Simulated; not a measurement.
# RbF6Bi, r2SCAN: a self-consistent calculation at fixed positions

Program: an electronic-structure code (development build), plane waves with its own PAW datasets. The cell is a crystal's, with a point defect. It was generated, and needn't be a real material.

## Input

Lengths are in Å, energies in eV and positions fractional. Keys for the starting density, mixing and convergence are left out.

```yaml
crystal:
  lattice:
    - [3.863378, 2.105682, 2.842619]
    - [-3.902984, 2.354096, 2.693371]
    - [0.19533, -4.43712, 2.749181]
  atoms:
    - { symbol: Rb, position: [0.486653, 0.501422, 0.480524] }
    - { symbol: F, position: [0.744519, 0.84006, 0.090813] }
    - { symbol: F, position: [0.121549, 0.712478, 0.782514] }
    - { symbol: F, position: [0.788444, 0.099611, 0.708103] }
    - { symbol: F, position: [0.255747, 0.189231, 0.86668] }
    - { symbol: F, position: [0.894165, 0.291532, 0.201248] }
    - { symbol: F, position: [0.224699, 0.875504, 0.261982] }
    - { symbol: Bi, position: [0.011675, 0.007462, 0.020523] }
kpoints:
  mp_grid: { grid: [4, 4, 4], shift: [0.0, 0.5, 0.5] }
magnetization:
  spin_polarized: false
scf:
  occupations: { method: gaussian, width: 0.0168 }
  lower_state_search: "off"
hamiltonian:
  pseudopotentials: { kind: paw }
  xc: r2scan
total_charge: -1
basis:
  ecutwfc: 500
```

## Result

- Free energy: -20539.3031 eV per cell, -2567.4129 eV per atom (its zero depends on the PAW datasets)
- Energy extrapolated to zero smearing: -20539.3026 eV per cell
- Valence electrons: 67
- k-points at the start of the run: 32
- Spin: not polarised

Electrons near each atom are the smooth valence density's integral over a sphere (radii in Å: Rb 1.40, F 0.96, Bi 1.40). The spheres may overlap, only waves up to 11 Å⁻¹ are summed, and the values aren't ionic charges.

| Atom | Electrons |
|---|---|
| Rb 1 | 7.47 |
| F 2 | 7.05 |
| F 3 | 6.80 |
| F 4 | 6.75 |
| F 5 | 6.89 |
| F 6 | 6.89 |
| F 7 | 6.83 |
| Bi 8 | 15.02 |

Long-wave Fourier components of the smooth valence density, as its integral over the cell times exp(-iG·r), in electrons:

| h k l | d, Å | Re | Im |
|---|---|---|---|
| 0 1 0 | 5.221 | 17.6 | -0.24 |
| 1 0 0 | 5.213 | 16.9 | -2.03 |
| 0 0 1 | 5.169 | 15.7 | -0.83 |
| 0 1 -1 | 3.963 | 13.7 | 0.12 |
| 1 -1 0 | 3.875 | 9.58 | 2.30 |
| 1 0 -1 | 3.748 | 12.5 | 0.33 |
| 1 0 1 | 3.598 | 19.2 | -0.47 |
| 1 1 0 | 3.527 | 18.0 | 0.32 |
| 0 1 1 | 3.439 | 18.5 | 0.05 |
| 1 -1 1 | 3.217 | 9.69 | 0.44 |
| 1 1 -1 | 3.096 | 9.47 | 1.13 |
| 1 -1 -1 | 2.996 | 9.31 | -0.68 |
| 1 1 1 | 2.760 | -16.8 | -3.63 |
| 0 2 0 | 2.610 | -3.02 | 0.87 |

This state isn't known to be the ground state.
